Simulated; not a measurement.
# InK2I6, a composed functional: a self-consistent calculation at fixed positions

Program: an electronic-structure code (development build), plane waves with its own PAW datasets. The cell is a known structure type with other elements put in, then strained and with its atoms displaced. It was generated, and needn't be a real material.

## Input

Lengths are in Å, energies in eV and positions fractional. Keys for the starting density, mixing and convergence are left out.

```yaml
crystal:
  lattice:
    - [-0.014772, 5.670327, 5.525662]
    - [5.715238, -0.135698, 5.646588]
    - [5.647671, 5.723686, -0.068131]
  atoms:
    - { symbol: In, position: [0.011002, 0.9918, 0.021611] }
    - { symbol: K, position: [0.222854, 0.28518, 0.244872] }
    - { symbol: K, position: [0.756356, 0.73938, 0.755597] }
    - { symbol: I, position: [0.721019, 0.224038, 0.258943] }
    - { symbol: I, position: [0.24843, 0.752968, 0.247618] }
    - { symbol: I, position: [0.267028, 0.782591, 0.748196] }
    - { symbol: I, position: [0.770311, 0.218328, 0.752677] }
    - { symbol: I, position: [0.253277, 0.257606, 0.740972] }
    - { symbol: I, position: [0.729753, 0.781588, 0.258331] }
kpoints:
  mp_grid: { grid: [2, 2, 2], shift: [0, 0, 0] }
magnetization:
  spin_polarized: false
scf:
  occupations: { method: fermi_dirac }
hamiltonian:
  pseudopotentials: { kind: paw }
  xc:
    exchange: pbe
    correlation: pbe
    exx: { coeff: 0.376, omega: 0.327 }
basis:
  ecutwfc: 420
```

## Result

The hybrid ran on the mesh above. Its free energy and density were then corrected to a 3×3×3 mesh, by adding the change that a PBE run showed between the two meshes.

- Free energy: -53808.0762 eV per cell, -5978.6751 eV per atom (its zero depends on the PAW datasets)
- Valence electrons: 133
- k-points at the start of the run: 8
- Spin: not polarised

Electrons near each atom are the smooth valence density's integral over a sphere (radii in Å: In 1.40, K 1.40, I 1.40). The spheres may overlap, only waves up to 11 Å⁻¹ are summed, and the values aren't ionic charges.

| Atom | Electrons |
|---|---|
| In 1 | 11.49 |
| K 2 | 7.77 |
| K 3 | 7.78 |
| I 4 | 15.13 |
| I 5 | 15.16 |
| I 6 | 15.12 |
| I 7 | 15.09 |
| I 8 | 15.09 |
| I 9 | 15.11 |

Long-wave Fourier components of the smooth valence density, as its integral over the cell times exp(-iG·r), in electrons:

| h k l | d, Å | Re | Im |
|---|---|---|---|
| 0 1 0 | 6.695 | 20.2 | 0.66 |
| 0 0 1 | 6.590 | 9.46 | -1.45 |
| 1 0 0 | 6.508 | 8.28 | -1.06 |
| 1 1 1 | 6.487 | 20.8 | -1.85 |
| 1 0 1 | 5.762 | 25.1 | 0.64 |
| 0 1 1 | 5.688 | 25.0 | 0.58 |
| 1 1 0 | 5.618 | 23.7 | 3.35 |
| 0 1 -1 | 4.091 | -3.99 | 1.73 |
| 1 -1 0 | 4.077 | -4.06 | 7.16 |
| 1 1 2 | 4.020 | -3.21 | -4.52 |
| 1 2 1 | 4.015 | -0.61 | 6.20 |
| 1 0 -1 | 3.979 | -3.00 | -2.73 |
| 2 1 1 | 3.957 | -6.13 | 0.36 |
| 1 -1 1 | 3.512 | 10.7 | -0.54 |

This state isn't known to be the ground state.
